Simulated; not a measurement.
# SmAs2, r2SCAN +U: a self-consistent calculation at fixed positions

Program: an electronic-structure code (development build), plane waves with its own PAW datasets. The cell is a crystal's, with a point defect. It was generated, and needn't be a real material.

## Input

Lengths are in Å, energies in eV and positions fractional. Keys for the starting density, mixing and convergence are left out.

```yaml
crystal:
  lattice:
    - [-2.943285, 5.893993, 2.988845]
    - [2.953827, 0.023824, 2.951739]
    - [2.939139, 2.925668, 0.038512]
  atoms:
    - { symbol: Sm, position: [0.494016, 0.506767, 0.996412] }
    - { symbol: As, position: [0.247191, 0.768738, 0.496017] }
    - { symbol: As, position: [0.7494, 0.239479, 0.513056] }
kpoints:
  mp_grid: { grid: [3, 5, 5], shift: [0.0, 0.0, 0.5] }
magnetization:
  spin_polarized: false
scf:
  occupations: { method: fermi_dirac }
hamiltonian:
  pseudopotentials: { kind: paw }
  xc: r2scan
  hubbard:
    projectors: all-electron-ortho-atomic
    sites: [{ species: Sm, l: f, u_eff: 4.07 }]
basis:
  ecutwfc: 500
```

## Result

- Free energy: -17981.0601 eV per cell, -5993.6867 eV per atom (its zero depends on the PAW datasets)
- Energy extrapolated to zero smearing: -17980.9968 eV per cell
- Valence electrons: 46
- k-points at the start of the run: 38
- Spin: not polarised

Electrons near each atom are the smooth valence density's integral over a sphere (radii in Å: Sm 1.40, As 1.40). The spheres may overlap, only waves up to 11 Å⁻¹ are summed, and the values aren't ionic charges.

| Atom | Electrons |
|---|---|
| Sm 1 | 13.78 |
| As 2 | 13.81 |
| As 3 | 13.78 |

Eigenvalues of the Hubbard occupation matrices (for one spin):

- Sm 1 4f: 0.00 0.00 0.00 0.01 0.89 0.91 0.98

Long-wave Fourier components of the smooth valence density, as the integral over the cell of the density times exp(-iG·r), in electrons:

| h k l | d, Å | Re | Im |
|---|---|---|---|
| 1 0 0 | 6.822 | -13.6 | -0.52 |
| 0 1 1 | 3.558 | -10.8 | 0.23 |
| 0 1 0 | 3.535 | -7.87 | 0.38 |
| 1 0 1 | 3.513 | -11.2 | -0.57 |
| 1 1 1 | 3.419 | -11.9 | 1.12 |
| 2 0 0 | 3.411 | -11.9 | 0.27 |
| 1 -1 0 | 3.382 | -11.8 | -0.01 |
| 0 0 1 | 3.360 | -11.8 | 0.83 |
| 1 -1 -1 | 2.944 | 28.3 | 1.78 |
| 1 1 0 | 2.941 | 28.2 | -0.34 |
| 2 0 1 | 2.930 | 28.2 | 0.69 |
| 2 1 1 | 2.721 | -7.27 | -0.45 |
| 2 -1 0 | 2.694 | -9.56 | -1.00 |
| 1 0 -1 | 2.681 | -6.76 | -0.07 |

This state isn't known to be the ground state. Spin polarisation was switched off, and a magnetic state may lie much lower.
